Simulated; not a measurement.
# S4In4I4, r2SCAN: a self-consistent calculation at fixed positions

Program: an electronic-structure code (development build), plane waves with its own PAW datasets. The cell is a known structure type with other elements put in, then strained and with its atoms displaced. It was generated, and needn't be a real material.

## Input

Lengths are in Å, energies in eV and positions fractional. Keys for the starting density, mixing and convergence are left out.

```yaml
crystal:
  lattice:
    - [8.33602, -0.002683, -0.021469]
    - [-0.003191, 9.951767, -0.032661]
    - [-0.01052, -0.013453, 4.065933]
  atoms:
    - { symbol: S, position: [0.829287, 0.057481, 0.256087] }
    - { symbol: S, position: [0.158916, 0.941305, 0.724479] }
    - { symbol: S, position: [0.33103, 0.428342, 0.256564] }
    - { symbol: S, position: [0.652106, 0.557062, 0.745481] }
    - { symbol: In, position: [0.1263, 0.143024, 0.203395] }
    - { symbol: In, position: [0.882925, 0.879913, 0.741667] }
    - { symbol: In, position: [0.619808, 0.353432, 0.258006] }
    - { symbol: In, position: [0.389009, 0.626652, 0.745962] }
    - { symbol: I, position: [0.51897, 0.814959, 0.289984] }
    - { symbol: I, position: [0.490088, 0.179936, 0.726506] }
    - { symbol: I, position: [0.009976, 0.683431, 0.279865] }
    - { symbol: I, position: [0.997715, 0.324438, 0.723706] }
kpoints:
  mp_grid: { grid: [2, 2, 5], shift: [0.5, 0.0, 0.5] }
magnetization:
  spin_polarized: false
scf:
  occupations: { method: methfessel_paxton, width: 0.1721 }
  lower_state_search: "off"
hamiltonian:
  pseudopotentials: { kind: paw }
  xc: r2scan
basis:
  ecutwfc: 500
```

## Result

- Free energy: -56185.4401 eV per cell, -4682.1200 eV per atom (its zero depends on the PAW datasets)
- Energy extrapolated to zero smearing: -56185.4430 eV per cell
- Valence electrons: 144
- k-points at the start of the run: 10
- Spin: not polarised

Electrons near each atom are the smooth valence density's integral over a sphere (radii in Å: S 1.32, In 1.40, I 1.40). The spheres may overlap, only waves up to 11 Å⁻¹ are summed, and the values aren't ionic charges.

| Atom | Electrons |
|---|---|
| S 1 | 5.23 |
| S 2 | 5.26 |
| S 3 | 5.23 |
| S 4 | 5.31 |
| In 5 | 11.20 |
| In 6 | 11.32 |
| In 7 | 11.25 |
| In 8 | 11.35 |
| I 9 | 15.09 |
| I 10 | 15.12 |
| I 11 | 15.08 |
| I 12 | 15.10 |

Long-wave Fourier components of the smooth valence density, as its integral over the cell times exp(-iG·r), in electrons:

| h k l | d, Å | Re | Im |
|---|---|---|---|
| 0 1 0 | 9.952 | 0.18 | -2.03 |
| 1 0 0 | 8.336 | -0.76 | 0.02 |
| 1 -1 0 | 6.392 | 8.49 | 1.50 |
| 1 1 0 | 6.388 | 4.78 | 2.05 |
| 0 2 0 | 4.976 | -27.0 | 0.78 |
| 1 -2 0 | 4.274 | 19.6 | -2.05 |
| 1 2 0 | 4.271 | -16.2 | 3.31 |
| 2 0 0 | 4.168 | 46.1 | -3.48 |
| 0 0 1 | 4.066 | -8.91 | 0.65 |
| 2 -1 0 | 3.845 | 14.2 | -1.73 |
| 2 1 0 | 3.844 | -17.8 | 2.35 |
| 0 1 -1 | 3.772 | -10.3 | -3.72 |
| 0 1 1 | 3.755 | 12.5 | -3.66 |
| 1 0 -1 | 3.662 | 1.18 | -1.90 |

This state isn't known to be the ground state.
